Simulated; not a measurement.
# Zr2Ge2Ti2, PBE: a self-consistent calculation at fixed positions

Program: an electronic-structure code (development build), plane waves with its own PAW datasets. The cell is a known structure type with other elements put in, then strained and with its atoms displaced. It was generated, and needn't be a real material.

## Input

Lengths are in Å, energies in eV and positions fractional. Keys for the starting density, mixing and convergence are left out.

```yaml
crystal:
  lattice:
    - [3.91006, -0.014327, 0.037833]
    - [-0.014327, 3.842234, 0.019028]
    - [0.071126, 0.035774, 7.3603]
  atoms:
    - { symbol: Zr, position: [0.253342, 0.227488, 0.659279] }
    - { symbol: Zr, position: [0.730588, 0.747228, 0.338312] }
    - { symbol: Ge, position: [0.223068, 0.264914, 0.241249] }
    - { symbol: Ge, position: [0.751751, 0.727804, 0.759359] }
    - { symbol: Ti, position: [0.74628, 0.255699, 0.010154] }
    - { symbol: Ti, position: [0.251925, 0.790878, 0.002453] }
kpoints:
  mp_grid: { grid: [5, 5, 3], shift: [0.0, 0.0, 0.5] }
magnetization:
  spin_polarized: false
scf:
  occupations: { method: fermi_dirac }
  lower_state_search: "off"
hamiltonian:
  pseudopotentials: { kind: paw }
  xc: pbe
basis:
  ecutwfc: 420
```

## Result

- Free energy: -21960.9224 eV per cell, -3660.1537 eV per atom (its zero depends on the PAW datasets)
- Energy extrapolated to zero smearing: -21960.8311 eV per cell
- Valence electrons: 76
- k-points at the start of the run: 38
- Spin: not polarised

Electrons near each atom are the smooth valence density's integral over a sphere (radii in Å: Zr 1.40, Ge 1.40, Ti 1.40). The spheres may overlap, only waves up to 11 Å⁻¹ are summed, and the values aren't ionic charges.

| Atom | Electrons |
|---|---|
| Zr 1 | 9.91 |
| Zr 2 | 9.94 |
| Ge 3 | 13.39 |
| Ge 4 | 13.31 |
| Ti 5 | 11.21 |
| Ti 6 | 11.21 |

Long-wave Fourier components of the smooth valence density, as its integral over the cell times exp(-iG·r), in electrons:

| h k l | d, Å | Re | Im |
|---|---|---|---|
| 0 0 1 | 7.359 | 12.1 | -0.96 |
| 1 0 0 | 3.909 | 0.58 | 0.11 |
| 0 1 0 | 3.842 | 0.29 | -0.26 |
| 0 0 2 | 3.679 | -10.9 | -1.37 |
| 1 0 1 | 3.481 | -8.45 | -0.91 |
| 1 0 -1 | 3.425 | 9.12 | 1.19 |
| 0 1 1 | 3.420 | -8.43 | 0.26 |
| 0 1 -1 | 3.392 | 10.8 | -0.59 |
| 1 -1 0 | 2.751 | 15.1 | -1.34 |
| 1 1 0 | 2.730 | -15.4 | -5.10 |
| 1 0 2 | 2.706 | -12.1 | -0.91 |
| 0 1 2 | 2.671 | -8.39 | -1.11 |
| 1 0 -2 | 2.654 | 8.79 | 0.29 |
| 0 1 -2 | 2.644 | 14.8 | 0.55 |

This state isn't known to be the ground state.
